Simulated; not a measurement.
# Sn4F10O2, PBE: a self-consistent calculation at fixed positions

Program: an electronic-structure code (development build), plane waves with its own PAW datasets. The cell is strained, with displaced atoms. It was generated, and needn't be a real material.

## Input

Lengths are in Å, energies in eV and positions fractional. Keys for the starting density, mixing and convergence are left out.

```yaml
crystal:
  lattice:
    - [4.586078, 3.224124, 0.079799]
    - [4.626079, -3.27928, -0.053173]
    - [-0.863115, -3.395901, -7.498449]
  atoms:
    - { symbol: Sn, position: [0.701653, 0.024936, 0.674211] }
    - { symbol: Sn, position: [0.300332, 0.967442, 0.327421] }
    - { symbol: Sn, position: [0.00375, 0.495346, 0.497192] }
    - { symbol: Sn, position: [0.496043, 0.492056, 0.995523] }
    - { symbol: F, position: [0.779308, 0.275105, 0.501686] }
    - { symbol: F, position: [0.22275, 0.724085, 0.494935] }
    - { symbol: F, position: [0.156094, 0.401047, 0.76029] }
    - { symbol: F, position: [0.837827, 0.601942, 0.239444] }
    - { symbol: F, position: [0.089543, 0.880481, 0.802456] }
    - { symbol: F, position: [0.333668, 0.698586, 0.203788] }
    - { symbol: F, position: [0.90172, 0.131004, 0.198584] }
    - { symbol: F, position: [0.670372, 0.308217, 0.794566] }
    - { symbol: F, position: [0.65219, 0.803223, 0.847469] }
    - { symbol: F, position: [0.347682, 0.196329, 0.155135] }
    - { symbol: O, position: [0.692323, 0.808281, 0.502598] }
    - { symbol: O, position: [0.305122, 0.196247, 0.50153] }
kpoints:
  mp_grid: { grid: [4, 4, 3], shift: [0.0, 0.0, 0.5] }
magnetization:
  spin_polarized: false
scf:
  occupations: { method: fermi_dirac }
  lower_state_search: "off"
hamiltonian:
  pseudopotentials: { kind: paw }
  xc: pbe
basis:
  ecutwfc: 420
```

## Result

- Free energy: -33318.0112 eV per cell, -2082.3757 eV per atom (its zero depends on the PAW datasets)
- Energy extrapolated to zero smearing: -33318.0112 eV per cell
- Valence electrons: 138
- k-points at the start of the run: 26
- Spin: not polarised

Electrons near each atom are the smooth valence density's integral over a sphere (radii in Å: Sn 1.40, F 0.96, O 0.95). The spheres may overlap, only waves up to 11 Å⁻¹ are summed, and the values aren't ionic charges.

| Atom | Electrons |
|---|---|
| Sn 1 | 13.08 |
| Sn 2 | 13.02 |
| Sn 3 | 12.92 |
| Sn 4 | 11.86 |
| F 5 | 6.76 |
| F 6 | 6.76 |
| F 7 | 6.73 |
| F 8 | 6.74 |
| F 9 | 6.77 |
| F 10 | 6.73 |
| F 11 | 6.76 |
| F 12 | 6.72 |
| F 13 | 6.75 |
| F 14 | 6.74 |
| O 15 | 5.83 |
| O 16 | 5.85 |

Long-wave Fourier components of the smooth valence density, as its integral over the cell times exp(-iG·r), in electrons:

| h k l | d, Å | Re | Im |
|---|---|---|---|
| 0 0 1 | 7.425 | -19.6 | 0.14 |
| 1 0 -1 | 5.122 | 1.25 | 0.14 |
| 0 1 0 | 5.086 | -0.10 | -0.54 |
| 0 1 1 | 4.966 | -3.88 | -0.26 |
| 1 0 0 | 4.802 | -4.20 | -0.01 |
| 1 1 0 | 4.572 | -0.58 | 0.01 |
| 1 1 -1 | 4.123 | 42.6 | 0.69 |
| 1 0 -2 | 3.803 | -10.9 | -1.07 |
| 0 0 2 | 3.712 | -5.85 | 0.96 |
| 0 1 -1 | 3.700 | -10.6 | -0.27 |
| 1 1 1 | 3.698 | -3.58 | 0.62 |
| 0 1 2 | 3.564 | -33.5 | -1.43 |
| 1 0 1 | 3.432 | -32.6 | 0.29 |
| 1 -1 -1 | 3.249 | 40.7 | -2.26 |

This state isn't known to be the ground state.
